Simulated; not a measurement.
# Zr2Si2O8F, r2SCAN: a self-consistent calculation at fixed positions

Program: an electronic-structure code (development build), plane waves with its own PAW datasets. The cell is a crystal's, with a point defect. It was generated, and needn't be a real material.

## Input

Lengths are in Å, energies in eV and positions fractional. Keys for the starting density, mixing and convergence are left out.

```yaml
crystal:
  lattice:
    - [0.092754, 5.018355, 0.01142]
    - [5.140815, 0.092754, 0.093101]
    - [2.513274, 2.542857, -5.378129]
  atoms:
    - { symbol: Zr, position: [0.525172, 0.481984, 0.027074] }
    - { symbol: Zr, position: [0.260941, 0.76322, 0.451022] }
    - { symbol: Si, position: [0.026776, 0.98878, 0.992546] }
    - { symbol: Si, position: [0.718287, 0.2661, 0.506862] }
    - { symbol: O, position: [0.201648, 0.296829, 0.867874] }
    - { symbol: O, position: [0.096215, 0.176661, 0.334967] }
    - { symbol: O, position: [0.929246, 0.822245, 0.866282] }
    - { symbol: O, position: [0.583088, 0.511255, 0.303847] }
    - { symbol: O, position: [0.541228, 0.890348, 0.670252] }
    - { symbol: O, position: [0.65947, 0.077501, 0.181328] }
    - { symbol: O, position: [0.845911, 0.413212, 0.654329] }
    - { symbol: O, position: [0.167334, 0.811499, 0.129041] }
    - { symbol: F, position: [0.18887, 0.16586, 0.678402] }
kpoints:
  mp_grid: { grid: [4, 4, 4], shift: [0.0, 0.0, 0.0] }
magnetization:
  spin_polarized: false
scf:
  occupations: { method: fermi_dirac }
  lower_state_search: "off"
hamiltonian:
  pseudopotentials: { kind: paw }
  xc: r2scan
basis:
  ecutwfc: 500
```

## Result

- Free energy: -15031.5510 eV per cell, -1156.2732 eV per atom (its zero depends on the PAW datasets)
- Energy extrapolated to zero smearing: -15031.4981 eV per cell
- Valence electrons: 87
- k-points at the start of the run: 36
- Spin: not polarised

Electrons near each atom are the smooth valence density's integral over a sphere (radii in Å: Zr 1.40, Si 1.40, O 0.95, F 0.96). The spheres may overlap, only waves up to 11 Å⁻¹ are summed, and the values aren't ionic charges.

| Atom | Electrons |
|---|---|
| Zr 1 | 9.85 |
| Zr 2 | 9.65 |
| Si 3 | 8.93 |
| Si 4 | 4.62 |
| O 5 | 5.85 |
| O 6 | 5.71 |
| O 7 | 5.89 |
| O 8 | 5.89 |
| O 9 | 5.67 |
| O 10 | 5.77 |
| O 11 | 5.77 |
| O 12 | 6.07 |
| F 13 | 6.90 |

Long-wave Fourier components of the smooth valence density, as its integral over the cell times exp(-iG·r), in electrons:

| h k l | d, Å | Re | Im |
|---|---|---|---|
| 0 0 1 | 5.428 | 0.75 | 0.45 |
| 0 1 0 | 4.710 | 1.88 | -1.53 |
| 0 1 1 | 4.577 | 1.42 | 2.04 |
| 1 0 0 | 4.559 | -0.75 | -8.49 |
| 1 0 1 | 4.547 | -0.41 | 11.2 |
| 1 1 1 | 3.655 | 7.49 | -5.11 |
| 1 -1 0 | 3.525 | 7.57 | -3.08 |
| 1 1 0 | 3.074 | 8.43 | -9.35 |
| 0 1 -1 | 3.011 | -5.31 | -0.74 |
| 1 1 2 | 2.992 | 9.95 | 5.74 |
| 1 -1 1 | 2.987 | 10.1 | -0.47 |
| 1 0 -1 | 2.940 | -1.66 | -3.65 |
| 1 0 2 | 2.929 | 3.78 | 2.58 |
| 1 -1 -1 | 2.926 | 12.9 | -7.62 |

This state isn't known to be the ground state.
